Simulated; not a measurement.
# Sb2Cd2Br2S4, r2SCAN: a self-consistent calculation at fixed positions

Program: an electronic-structure code (development build), plane waves with its own PAW datasets. The cell is a known structure type with other elements put in, at an estimated volume, with no exact symmetry. It was generated, and needn't be a real material.

## Input

Lengths are in Å, energies in eV and positions fractional. Keys for the starting density, mixing and convergence are left out.

```yaml
crystal:
  lattice:
    - [0.02128819, 3.96981698, -0.02137958]
    - [6.48824542, -1.9498765, 0.00399421]
    - [0.19801266, 0.05354679, -9.69443312]
  atoms:
    - { symbol: Sb, position: [0.30079, 0.572784, 0.305622] }
    - { symbol: Sb, position: [0.708084, 0.433664, 0.691545] }
    - { symbol: Cd, position: [0.995839, 0.999164, 0.006516] }
    - { symbol: Cd, position: [0.016741, 0.015934, 0.503217] }
    - { symbol: Br, position: [0.37878, 0.738872, 0.926954] }
    - { symbol: Br, position: [0.633478, 0.27331, 0.07686] }
    - { symbol: S, position: [0.360367, 0.690399, 0.556309] }
    - { symbol: S, position: [0.637463, 0.296334, 0.457682] }
    - { symbol: S, position: [0.909012, 0.823416, 0.26143] }
    - { symbol: S, position: [0.090253, 0.168062, 0.737123] }
kpoints:
  mp_grid: { grid: [5, 3, 2], shift: [0.0, 0.0, 0.5] }
magnetization:
  spin_polarized: false
scf:
  occupations: { method: fermi_dirac }
  lower_state_search: "off"
hamiltonian:
  pseudopotentials: { kind: paw }
  xc: r2scan
basis:
  ecutwfc: 500
```

## Result

- Free energy: -38749.7945 eV per cell, -3874.9795 eV per atom (its zero depends on the PAW datasets)
- Energy extrapolated to zero smearing: -38749.7945 eV per cell
- Valence electrons: 108
- k-points at the start of the run: 15
- Spin: not polarised

Electrons near each atom are the smooth valence density's integral over a sphere (radii in Å: Sb 1.40, Cd 1.40, Br 1.40, S 1.32). The spheres may overlap, only waves up to 11 Å⁻¹ are summed, and the values aren't ionic charges.

| Atom | Electrons |
|---|---|
| Sb 1 | 12.86 |
| Sb 2 | 12.90 |
| Cd 3 | 18.58 |
| Cd 4 | 18.62 |
| Br 5 | 6.11 |
| Br 6 | 6.10 |
| S 7 | 5.28 |
| S 8 | 5.36 |
| S 9 | 5.33 |
| S 10 | 5.33 |

Long-wave Fourier components of the smooth valence density, as the integral over the cell of the density times exp(-iG·r), in electrons:

| h k l | d, Å | Re | Im |
|---|---|---|---|
| 0 0 1 | 9.694 | -9.72 | -0.12 |
| 0 1 0 | 6.497 | 12.7 | -1.23 |
| 0 1 1 | 5.451 | 19.7 | 1.83 |
| 0 1 -1 | 5.345 | -1.01 | 2.41 |
| 0 0 2 | 4.847 | 20.3 | -3.23 |
| 0 1 2 | 3.925 | 29.7 | -3.16 |
| 0 1 -2 | 3.846 | 48.4 | -1.19 |
| 1 0 0 | 3.808 | 20.4 | -0.83 |
| 1 -1 0 | 3.785 | 24.9 | 0.23 |
| 1 0 1 | 3.564 | -9.08 | 1.87 |
| 1 -1 1 | 3.531 | 10.2 | 0.14 |
| 1 0 -1 | 3.524 | 11.1 | 1.85 |
| 1 -1 -1 | 3.521 | -11.2 | 0.91 |
| 0 2 0 | 3.249 | 25.5 | -3.22 |

This state isn't known to be the ground state.
